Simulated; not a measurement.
# Cr2As2, PBE: a self-consistent calculation at fixed positions

Program: an electronic-structure code (development build), plane waves with its own PAW datasets. The cell is a known structure type with other elements put in, at an estimated volume. It was generated, and needn't be a real material.

## Input

Lengths are in Å, energies in eV and positions fractional. Keys for the starting density, mixing and convergence are left out.

```yaml
crystal:
  lattice:
    - [2.63732527, 2.63732527, 0.0]
    - [-2.63732527, 2.63732527, 0.0]
    - [0.0, 0.0, 5.27465054]
  atoms:
    - { symbol: Cr, position: [0.0, 0.0, 0.0], spin: 3.0 }
    - { symbol: Cr, position: [0.5, 0.5, 0.5], spin: 3.0 }
    - { symbol: As, position: [0.0, 0.0, 0.5] }
    - { symbol: As, position: [0.5, 0.5, 0.0] }
kpoints:
  mp_grid: { grid: [5, 5, 4], shift: [0.5, 0.5, 0.5] }
magnetization:
  spin_polarized: true
scf:
  occupations: { method: fermi_dirac, width: 0.0191 }
hamiltonian:
  pseudopotentials: { kind: paw }
  xc: pbe
basis:
  ecutwfc: 420
```

## Result

- Free energy: -16467.6560 eV per cell, -4116.9140 eV per atom (its zero depends on the PAW datasets)
- Energy extrapolated to zero smearing: -16467.6549 eV per cell
- Valence electrons: 58
- k-points at the start of the run: 12
- Spin: collinear
- Total spin moment of the cell: about 6.0 μB

Electrons near each atom are the smooth valence density's integral over a sphere (radii in Å: Cr 1.40, As 1.40). The spheres may overlap, only waves up to 11 Å⁻¹ are summed, and the values aren't ionic charges. The spin moments are the program's own, from other spheres that don't overlap.

| Atom | Electrons | Spin moment, μB |
|---|---|---|
| Cr 1 | 13.11 | 3.01 |
| Cr 2 | 13.11 | 3.01 |
| As 3 | 14.19 | -0.21 |
| As 4 | 14.19 | -0.21 |

Long-wave Fourier components of the smooth valence density, as the integral over the cell of the density times exp(-iG·r), in electrons:

| h k l | d, Å | Re | Im |
|---|---|---|---|
| 0 1 1 | 3.045 | -1.42 | 0.00 |
| 0 1 -1 | 3.045 | -1.42 | 0.00 |
| 1 0 1 | 3.045 | -1.42 | 0.00 |
| 1 0 -1 | 3.045 | -1.42 | 0.00 |
| 0 0 2 | 2.637 | 35.4 | 0.00 |
| 1 1 0 | 2.637 | 35.3 | 0.00 |
| 1 -1 0 | 2.637 | 35.3 | 0.00 |
| 0 2 0 | 1.865 | 25.6 | 0.00 |
| 1 1 2 | 1.865 | 25.6 | 0.00 |
| 1 1 -2 | 1.865 | 25.6 | 0.00 |
| 1 -1 2 | 1.865 | 25.6 | 0.00 |
| 1 -1 -2 | 1.865 | 25.6 | 0.00 |
| 2 0 0 | 1.865 | 25.6 | 0.00 |
| 0 1 3 | 1.590 | -0.96 | 0.00 |

This state isn't known to be the ground state.
